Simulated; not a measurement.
# O12Ni4Bi4, PBE +U: a self-consistent calculation at fixed positions

Program: an electronic-structure code (development build), plane waves with its own PAW datasets. The cell is a known structure type with other elements put in, at an estimated volume. It was generated, and needn't be a real material.

## Input

Lengths are in Å, energies in eV and positions fractional. Keys for the starting density, mixing and convergence are left out.

```yaml
crystal:
  lattice:
    - [2.71642671, 4.7049882, 0.0]
    - [-2.71642671, 4.7049882, 0.0]
    - [-5.43285342, 3.13665146, 9.16167392]
  atoms:
    - { symbol: O, position: [0.665, 0.085, 0.375] }
    - { symbol: O, position: [0.665, 0.085, 0.875] }
    - { symbol: O, position: [0.25, 0.915, 0.375] }
    - { symbol: O, position: [0.25, 0.915, 0.875] }
    - { symbol: O, position: [0.835, 0.5, 0.375] }
    - { symbol: O, position: [0.835, 0.5, 0.875] }
    - { symbol: O, position: [0.75, 0.085, 0.125] }
    - { symbol: O, position: [0.75, 0.085, 0.625] }
    - { symbol: O, position: [0.335, 0.915, 0.125] }
    - { symbol: O, position: [0.335, 0.915, 0.625] }
    - { symbol: O, position: [0.165, 0.5, 0.125] }
    - { symbol: O, position: [0.165, 0.5, 0.625] }
    - { symbol: Ni, position: [0.0, 0.0, 0.0] }
    - { symbol: Ni, position: [0.0, 0.0, 0.5] }
    - { symbol: Ni, position: [0.5, 0.0, 0.25] }
    - { symbol: Ni, position: [0.5, 0.0, 0.75] }
    - { symbol: Bi, position: [0.25, 0.5, 0.375] }
    - { symbol: Bi, position: [0.25, 0.5, 0.875] }
    - { symbol: Bi, position: [0.75, 0.5, 0.125] }
    - { symbol: Bi, position: [0.75, 0.5, 0.625] }
kpoints:
  mp_grid: { grid: [4, 5, 2], shift: [0.5, 0.5, 0.5] }
magnetization:
  spin_polarized: true
scf:
  occupations: { method: fermi_dirac, width: 0.0771 }
hamiltonian:
  pseudopotentials: { kind: paw }
  xc: pbe
  hubbard:
    projectors: all-electron-ortho-atomic
    sites: [{ species: Ni, l: d, u_eff: 4.49 }]
basis:
  ecutwfc: 420
```

## Result

- Free energy: -79735.4492 eV per cell, -3986.7725 eV per atom (its zero depends on the PAW datasets)
- Energy extrapolated to zero smearing: -79735.3735 eV per cell
- Valence electrons: 204
- k-points at the start of the run: 20
- Spin: collinear

Electrons near each atom are the smooth valence density's integral over a sphere (radii in Å: O 0.95, Ni 1.38, Bi 1.40). The spheres may overlap, only waves up to 11 Å⁻¹ are summed, and the values aren't ionic charges. The spin moments are the program's own, from other spheres that don't overlap.

| Atom | Electrons | Spin moment, μB |
|---|---|---|
| O 1 | 5.62 | -0.11 |
| O 2 | 5.62 | -0.11 |
| O 3 | 5.62 | -0.11 |
| O 4 | 5.62 | -0.11 |
| O 5 | 5.62 | -0.11 |
| O 6 | 5.62 | -0.11 |
| O 7 | 5.62 | -0.11 |
| O 8 | 5.62 | -0.11 |
| O 9 | 5.62 | -0.11 |
| O 10 | 5.62 | -0.11 |
| O 11 | 5.62 | -0.11 |
| O 12 | 5.62 | -0.11 |
| Ni 13 | 18.07 | 1.33 |
| Ni 14 | 18.07 | 1.33 |
| Ni 15 | 18.07 | 1.33 |
| Ni 16 | 18.07 | 1.33 |
| Bi 17 | 12.57 | -0.02 |
| Bi 18 | 12.57 | -0.02 |
| Bi 19 | 12.57 | -0.02 |
| Bi 20 | 12.57 | -0.02 |

Long-wave Fourier components of the smooth valence density, as the integral over the cell of the density times exp(-iG·r), in electrons:

| h k l | d, Å | Re | Im |
|---|---|---|---|
| 0 1 0 | 3.882 | 35.0 | 0.00 |
| 1 0 -2 | 3.882 | 35.0 | 0.00 |
| 1 1 2 | 3.882 | 35.0 | 0.00 |
| 0 1 4 | 2.775 | 68.1 | 0.00 |
| 1 0 2 | 2.775 | 68.1 | 0.00 |
| 1 1 -2 | 2.775 | 68.1 | 0.00 |
| 1 -1 -2 | 2.716 | 58.4 | 0.00 |
| 1 2 2 | 2.716 | 58.4 | 0.00 |
| 2 1 0 | 2.716 | 58.4 | 0.00 |
| 1 -1 0 | 2.337 | -27.6 | 0.00 |
| 1 -1 -4 | 2.337 | 27.6 | 0.00 |
| 2 1 2 | 2.337 | 27.6 | 0.00 |
| 2 1 -2 | 2.337 | -27.6 | 0.00 |
| 1 2 0 | 2.337 | 27.6 | 0.00 |

This state isn't known to be the ground state.
